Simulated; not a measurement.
# Lu2Cl2N4H4, a composed functional: a self-consistent calculation at fixed positions

Program: an electronic-structure code (development build), plane waves with its own PAW datasets. The cell is a known structure type with other elements put in, then strained and with its atoms displaced. It was generated, and needn't be a real material.

## Input

Lengths are in Å, energies in eV and positions fractional. Keys for the starting density, mixing and convergence are left out.

```yaml
crystal:
  lattice:
    - [6.22425, -0.064601, -0.031611]
    - [-0.036702, 3.519974, -0.031461]
    - [-1.729714, -0.039074, 6.44341]
  atoms:
    - { symbol: Lu, position: [0.282106, 0.249221, 0.112158] }
    - { symbol: Lu, position: [0.724825, 0.753655, 0.885975] }
    - { symbol: Cl, position: [0.235787, 0.743061, 0.424931] }
    - { symbol: Cl, position: [0.769204, 0.251276, 0.572747] }
    - { symbol: "N", position: [0.106267, 0.74588, 0.910047] }
    - { symbol: "N", position: [0.88953, 0.237731, 0.086153] }
    - { symbol: H, position: [0.134905, 0.752937, 0.767635] }
    - { symbol: H, position: [0.864647, 0.264562, 0.23167] }
    - { symbol: "N", position: [0.534688, 0.750749, 0.157186] }
    - { symbol: "N", position: [0.470519, 0.236811, 0.842443] }
    - { symbol: H, position: [0.635184, 0.750305, 0.301467] }
    - { symbol: H, position: [0.355182, 0.224697, 0.700444] }
kpoints:
  mp_grid: { grid: [3, 5, 3], shift: [0.0, 0.0, 0.5] }
magnetization:
  spin_polarized: false
scf:
  occupations: { method: fermi_dirac }
  lower_state_search: "off"
hamiltonian:
  pseudopotentials: { kind: paw }
  xc: { exchange: { slater: 0.8, pbe: 0.2 }, correlation: pbesol }
basis:
  ecutwfc: 420
```

## Result

- Free energy: -32610.3954 eV per cell, -2717.5329 eV per atom (its zero depends on the PAW datasets)
- Energy extrapolated to zero smearing: -32610.3051 eV per cell
- Valence electrons: 88
- k-points at the start of the run: 23
- Spin: not polarised

Electrons near each atom are the smooth valence density's integral over a sphere (radii in Å: Lu 1.40, Cl 1.28, N 1.02, H 0.66). The spheres may overlap, only waves up to 11 Å⁻¹ are summed, and the values aren't ionic charges.

| Atom | Electrons |
|---|---|
| Lu 1 | 23.06 |
| Lu 2 | 23.10 |
| Cl 3 | 6.12 |
| Cl 4 | 6.12 |
| N 5 | 4.90 |
| N 6 | 4.89 |
| H 7 | 0.95 |
| H 8 | 0.92 |
| N 9 | 4.88 |
| N 10 | 4.86 |
| H 11 | 0.98 |
| H 12 | 0.93 |

Long-wave Fourier components of the smooth valence density, as its integral over the cell times exp(-iG·r), in electrons:

| h k l | d, Å | Re | Im |
|---|---|---|---|
| 0 0 1 | 6.434 | 36.1 | 0.23 |
| 1 0 0 | 6.002 | -8.51 | 0.37 |
| 1 0 -1 | 5.115 | 20.3 | -0.60 |
| 1 0 1 | 3.904 | -28.1 | 0.81 |
| 0 1 0 | 3.519 | 0.89 | 0.04 |
| 0 0 2 | 3.217 | 8.37 | 0.21 |
| 1 0 -2 | 3.211 | 28.2 | -0.94 |
| 0 1 -1 | 3.111 | 18.2 | -0.57 |
| 1 -1 0 | 3.069 | 23.7 | -0.17 |
| 0 1 1 | 3.064 | -16.5 | 0.31 |
| 2 0 -1 | 3.046 | -22.3 | 1.18 |
| 1 1 0 | 3.003 | -24.2 | 1.19 |
| 2 0 0 | 3.001 | -31.6 | 1.44 |
| 1 -1 -1 | 2.908 | 22.6 | -0.20 |

This state isn't known to be the ground state.
